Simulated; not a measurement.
# Ca8N4H4, a composed functional: a self-consistent calculation at fixed positions

Program: an electronic-structure code (development build), plane waves with its own PAW datasets. The cell is a slab in vacuum. It was generated, and needn't be a real material.

## Input

Lengths are in Å, energies in eV and positions fractional. Keys for the starting density, mixing and convergence are left out.

```yaml
crystal:
  lattice:
    - [7.229403, 0.0, 0.0]
    - [3.507597, 6.077879, 0.0]
    - [0.0, 0.0, 14.515113]
  atoms:
    - { symbol: Ca, position: [0.467015, 0.395495, 0.240956] }
    - { symbol: Ca, position: [0.017099, 0.922666, 0.225569] }
    - { symbol: Ca, position: [0.47459, 0.976835, 0.236025] }
    - { symbol: Ca, position: [0.212177, 0.829337, 0.055666] }
    - { symbol: Ca, position: [0.325391, 0.231174, 0.070707] }
    - { symbol: Ca, position: [0.835403, 0.799789, 0.064053] }
    - { symbol: Ca, position: [0.974647, 0.434553, 0.266908] }
    - { symbol: Ca, position: [0.864917, 0.250738, 0.034839] }
    - { symbol: "N", position: [0.110057, 0.14858, 0.130993] }
    - { symbol: "N", position: [0.306398, 0.290741, 0.338281] }
    - { symbol: "N", position: [0.141222, 0.595897, 0.154579] }
    - { symbol: "N", position: [0.667547, 0.064306, 0.142226] }
    - { symbol: H, position: [0.825017, 0.825758, 0.342672] }
    - { symbol: H, position: [0.650723, 0.599051, 0.146001] }
    - { symbol: H, position: [0.786667, 0.296366, 0.333876] }
    - { symbol: H, position: [0.295697, 0.800186, 0.340842] }
kpoints:
  mp_grid: { grid: [3, 3, 1], shift: [0.0, 0.0, 0.0] }
magnetization:
  spin_polarized: false
scf:
  occupations: { method: fermi_dirac }
  lower_state_search: "off"
hamiltonian:
  pseudopotentials: { kind: paw }
  xc: { exchange: { slater: 0.7, rpw86: 0.3 }, correlation: lda }
basis:
  ecutwfc: 420
```

## Result

- Free energy: -15969.6079 eV per cell, -998.1005 eV per atom (its zero depends on the PAW datasets)
- Energy extrapolated to zero smearing: -15969.4039 eV per cell
- Valence electrons: 104
- k-points at the start of the run: 5
- Spin: not polarised

Electrons near each atom are the smooth valence density's integral over a sphere (radii in Å: Ca 1.40, N 1.02, H 0.66). The spheres may overlap, only waves up to 11 Å⁻¹ are summed, and the values aren't ionic charges.

| Atom | Electrons |
|---|---|
| Ca 1 | 8.69 |
| Ca 2 | 8.67 |
| Ca 3 | 8.63 |
| Ca 4 | 8.73 |
| Ca 5 | 8.81 |
| Ca 6 | 8.98 |
| Ca 7 | 8.50 |
| Ca 8 | 8.72 |
| N 9 | 4.88 |
| N 10 | 4.49 |
| N 11 | 4.74 |
| N 12 | 4.85 |
| H 13 | 0.56 |
| H 14 | 0.60 |
| H 15 | 0.60 |
| H 16 | 0.55 |

Long-wave Fourier components of the smooth valence density, as the integral over the cell of the density times exp(-iG·r), in electrons:

| h k l | d, Å | Re | Im |
|---|---|---|---|
| 0 0 1 | 14.515 | 43.2 | -71.0 |
| 0 0 2 | 7.258 | -14.9 | -34.0 |
| 1 0 0 | 6.261 | 10.8 | -10.1 |
| 1 1 0 | 6.165 | -4.70 | 10.4 |
| 0 1 0 | 6.078 | 10.8 | -10.8 |
| 1 0 1 | 5.749 | 1.30 | -5.00 |
| 1 0 -1 | 5.749 | 18.6 | 2.45 |
| 1 1 1 | 5.675 | 13.2 | 8.95 |
| 1 1 -1 | 5.675 | -5.84 | -3.74 |
| 0 1 1 | 5.606 | 3.63 | -5.59 |
| 0 1 -1 | 5.606 | 19.2 | 4.31 |
| 0 0 3 | 4.838 | 3.86 | -4.43 |
| 1 0 2 | 4.741 | 4.20 | -2.47 |
| 1 0 -2 | 4.741 | 8.91 | 10.4 |

This state isn't known to be the ground state.
